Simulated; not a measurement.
# YbCu4Ga8, PBE: a self-consistent calculation at fixed positions

Program: an electronic-structure code (development build), plane waves with its own PAW datasets. The cell is strained, with displaced atoms. It was generated, and needn't be a real material.

## Input

Lengths are in Å, energies in eV and positions fractional. Keys for the starting density, mixing and convergence are left out.

```yaml
crystal:
  lattice:
    - [0.019487, -0.052689, 5.214716]
    - [4.433057, -4.480296, 2.667938]
    - [4.395261, 4.461988, -2.635226]
  atoms:
    - { symbol: Yb, position: [0.990757, 0.980299, 0.995688] }
    - { symbol: Cu, position: [0.498103, 0.016896, 0.51806] }
    - { symbol: Cu, position: [0.499027, 0.495692, 0.008914] }
    - { symbol: Cu, position: [0.020005, 0.987479, 0.49037] }
    - { symbol: Cu, position: [0.999705, 0.493359, 0.006208] }
    - { symbol: Ga, position: [0.004527, 0.34713, 0.351708] }
    - { symbol: Ga, position: [0.368432, 0.649967, 0.347426] }
    - { symbol: Ga, position: [0.001066, 0.646032, 0.660773] }
    - { symbol: Ga, position: [0.649401, 0.342964, 0.651018] }
    - { symbol: Ga, position: [0.505028, 0.778046, 0.797835] }
    - { symbol: Ga, position: [0.274597, 0.221185, 0.778148] }
    - { symbol: Ga, position: [0.515951, 0.209951, 0.213427] }
    - { symbol: Ga, position: [0.693981, 0.779315, 0.211941] }
kpoints:
  mp_grid: { grid: [4, 3, 3], shift: [0.0, 0.5, 0.0] }
magnetization:
  spin_polarized: false
scf:
  occupations: { method: fermi_dirac }
  lower_state_search: "off"
hamiltonian:
  pseudopotentials: { kind: paw }
  xc: pbe
basis:
  ecutwfc: 420
```

## Result

- Free energy: -70562.3436 eV per cell, -5427.8726 eV per atom (its zero depends on the PAW datasets)
- Energy extrapolated to zero smearing: -70562.2675 eV per cell
- Valence electrons: 204
- k-points at the start of the run: 19
- Spin: not polarised

Electrons near each atom are the smooth valence density's integral over a sphere (radii in Å: Yb 1.40, Cu 1.40, Ga 1.40). The spheres may overlap, only waves up to 11 Å⁻¹ are summed, and the values aren't ionic charges.

| Atom | Electrons |
|---|---|
| Yb 1 | 22.08 |
| Cu 2 | 18.68 |
| Cu 3 | 18.77 |
| Cu 4 | 18.66 |
| Cu 5 | 18.71 |
| Ga 6 | 12.03 |
| Ga 7 | 12.06 |
| Ga 8 | 12.01 |
| Ga 9 | 12.01 |
| Ga 10 | 12.14 |
| Ga 11 | 12.18 |
| Ga 12 | 12.13 |
| Ga 13 | 12.20 |

Long-wave Fourier components of the smooth valence density, as its integral over the cell times exp(-iG·r), in electrons:

| h k l | d, Å | Re | Im |
|---|---|---|---|
| 0 1 0 | 6.276 | 3.28 | 0.56 |
| 0 0 1 | 6.251 | 5.81 | 0.23 |
| 1 1 -1 | 4.537 | 5.70 | 6.32 |
| 1 1 0 | 4.504 | 2.76 | 1.45 |
| 1 0 -1 | 4.475 | 1.53 | 2.62 |
| 1 0 0 | 4.458 | 0.56 | 0.06 |
| 0 1 -1 | 4.444 | -31.2 | 2.17 |
| 0 1 1 | 4.414 | -29.8 | 6.03 |
| 1 2 -1 | 3.194 | 12.2 | 4.36 |
| 1 1 -2 | 3.177 | 10.4 | -2.11 |
| 1 2 0 | 3.177 | 16.8 | 8.90 |
| 1 0 -2 | 3.151 | 13.0 | -7.51 |
| 1 1 1 | 3.143 | 9.86 | -1.35 |
| 0 2 0 | 3.138 | 28.8 | 3.63 |

This state isn't known to be the ground state.
